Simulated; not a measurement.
# Hg2, PBE: a self-consistent calculation at fixed positions

Program: an electronic-structure code (development build), plane waves with its own PAW datasets. The system is an isolated atom, molecule or cluster in a periodic box.

## Input

Lengths are in Å, energies in eV and positions fractional. Keys for the starting density, mixing and convergence are left out.

```yaml
crystal:
  lattice:
    - [13.295769, 0.0, 0.0]
    - [0.0, 11.767618, 0.0]
    - [0.0, 0.0, 11.945035]
  atoms:
    - { symbol: Hg, position: [0.588610021, 0.532448653, 0.456581402], spin: 2.0 }
    - { symbol: Hg, position: [0.411389979, 0.467551347, 0.543418598], spin: 2.0 }
kpoints:
  mp_grid: { grid: [1, 1, 1], shift: [0.0, 0.0, 0.0] }
magnetization:
  spin_polarized: true
scf:
  occupations: { method: fermi_dirac }
hamiltonian:
  pseudopotentials: { kind: paw }
  xc: pbe
basis:
  ecutwfc: 420
```

## Result

- Free energy: -27626.2308 eV per cell, -13813.1154 eV per atom (its zero depends on the PAW datasets)
- Energy extrapolated to zero smearing: -27626.2308 eV per cell
- Valence electrons: 40
- k-points at the start of the run: 1
- Spin: collinear, with every site's spin moment under 0.01 μB

Electrons near each atom are the smooth valence density's integral over a sphere (radii in Å: Hg 1.40). The spheres may overlap, only waves up to 11 Å⁻¹ are summed, and the values aren't ionic charges.

| Atom | Electrons |
|---|---|
| Hg 1 | 18.54 |
| Hg 2 | 18.54 |

Long-wave Fourier components of the smooth valence density, as its integral over the cell times exp(-iG·r), in electrons:

| h k l | d, Å | Re | Im |
|---|---|---|---|
| 1 0 0 | 13.296 | -33.0 | 0.00 |
| 0 0 1 | 11.945 | -37.3 | 0.00 |
| 0 1 0 | 11.768 | -37.9 | 0.00 |
| 1 0 1 | 8.886 | 36.2 | 0.00 |
| 1 0 -1 | 8.886 | 25.4 | 0.00 |
| 1 1 0 | 8.812 | 27.2 | 0.00 |
| 1 -1 0 | 8.812 | 35.3 | 0.00 |
| 0 1 1 | 8.383 | 37.3 | 0.00 |
| 0 1 -1 | 8.383 | 33.2 | 0.00 |
| 1 1 1 | 7.091 | -32.2 | 0.00 |
| 1 1 -1 | 7.091 | -18.6 | 0.00 |
| 1 -1 1 | 7.091 | -36.3 | 0.00 |
| 1 -1 -1 | 7.091 | -29.5 | 0.00 |
| 2 0 0 | 6.648 | 15.8 | 0.00 |

This state isn't known to be the ground state.
